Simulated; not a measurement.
# F6CdTi, RPBE: a self-consistent calculation at fixed positions

Program: an electronic-structure code (development build), plane waves with its own PAW datasets. The cell is a slab in vacuum. It was generated, and needn't be a real material.

## Input

Lengths are in Å, energies in eV and positions fractional. Keys for the starting density, mixing and convergence are left out.

```yaml
crystal:
  lattice:
    - [5.330998, 0.0, 0.0]
    - [2.693269, 5.016569, 0.0]
    - [0.0, 0.0, 20.86261604]
  atoms:
    - { symbol: F, position: [0.870027, 0.131725, 0.45373578] }
    - { symbol: F, position: [0.858349, 0.002411, 0.59257267] }
    - { symbol: F, position: [0.383986, 0.008587, 0.53252605] }
    - { symbol: F, position: [0.857042, 0.655538, 0.50530684] }
    - { symbol: F, position: [0.480005, 0.571158, 0.58192509] }
    - { symbol: F, position: [0.372636, 0.769328, 0.40742733] }
    - { symbol: Cd, position: [0.686424, 0.773966, 0.58572591] }
    - { symbol: Ti, position: [0.38482, 0.401764, 0.47970321], spin: 1.0 }
kpoints:
  mp_grid: { grid: [4, 4, 1], shift: [0.0, 0.5, 0.0] }
magnetization:
  spin_polarized: true
scf:
  occupations: { method: fermi_dirac }
hamiltonian:
  pseudopotentials: { kind: paw }
  xc: rpbe
efield:
  axis: 3
  dipole_correction: true
  amplitude: 0.297
basis:
  ecutwfc: 420
```

## Result

- Free energy: -15623.8460 eV per cell, -1952.9807 eV per atom (its zero depends on the PAW datasets)
- Energy extrapolated to zero smearing: -15623.7602 eV per cell
- Valence electrons: 74
- k-points at the start of the run: 8
- Spin: collinear
- Total spin moment of the cell: about 0.0 μB

Electrons near each atom are the smooth valence density's integral over a sphere (radii in Å: F 0.96, Cd 1.40, Ti 1.40). The spheres may overlap, only waves up to 11 Å⁻¹ are summed, and the values aren't ionic charges. The spin moments are the program's own, from other spheres that don't overlap.

| Atom | Electrons | Spin moment, μB |
|---|---|---|
| F 1 | 6.50 | -0.14 |
| F 2 | 6.66 | -0.15 |
| F 3 | 6.70 | -0.09 |
| F 4 | 6.72 | -0.07 |
| F 5 | 6.68 | -0.07 |
| F 6 | 6.48 | -0.25 |
| Cd 7 | 19.59 | -0.10 |
| Ti 8 | 9.90 | 0.78 |

Long-wave Fourier components of the smooth valence density, as the integral over the cell of the density times exp(-iG·r), in electrons:

| h k l | d, Å | Re | Im |
|---|---|---|---|
| 0 0 1 | 20.863 | -66.8 | 11.6 |
| 0 0 2 | 10.431 | 47.8 | -19.3 |
| 0 0 3 | 6.954 | -23.1 | 20.5 |
| 0 0 4 | 5.216 | 0.31 | -15.2 |
| 0 1 0 | 5.017 | 3.86 | 20.7 |
| 0 1 1 | 4.878 | -11.0 | -14.7 |
| 0 1 -1 | 4.878 | 5.45 | -19.6 |
| 1 1 0 | 4.718 | -4.39 | -1.04 |
| 1 0 0 | 4.697 | -16.2 | 14.4 |
| 1 1 1 | 4.602 | 3.86 | -8.16 |
| 1 1 -1 | 4.602 | 5.09 | 8.58 |
| 1 0 1 | 4.582 | 3.14 | -15.1 |
| 1 0 -1 | 4.582 | 25.6 | -9.21 |
| 0 1 2 | 4.521 | 14.5 | 3.47 |

This state isn't known to be the ground state.
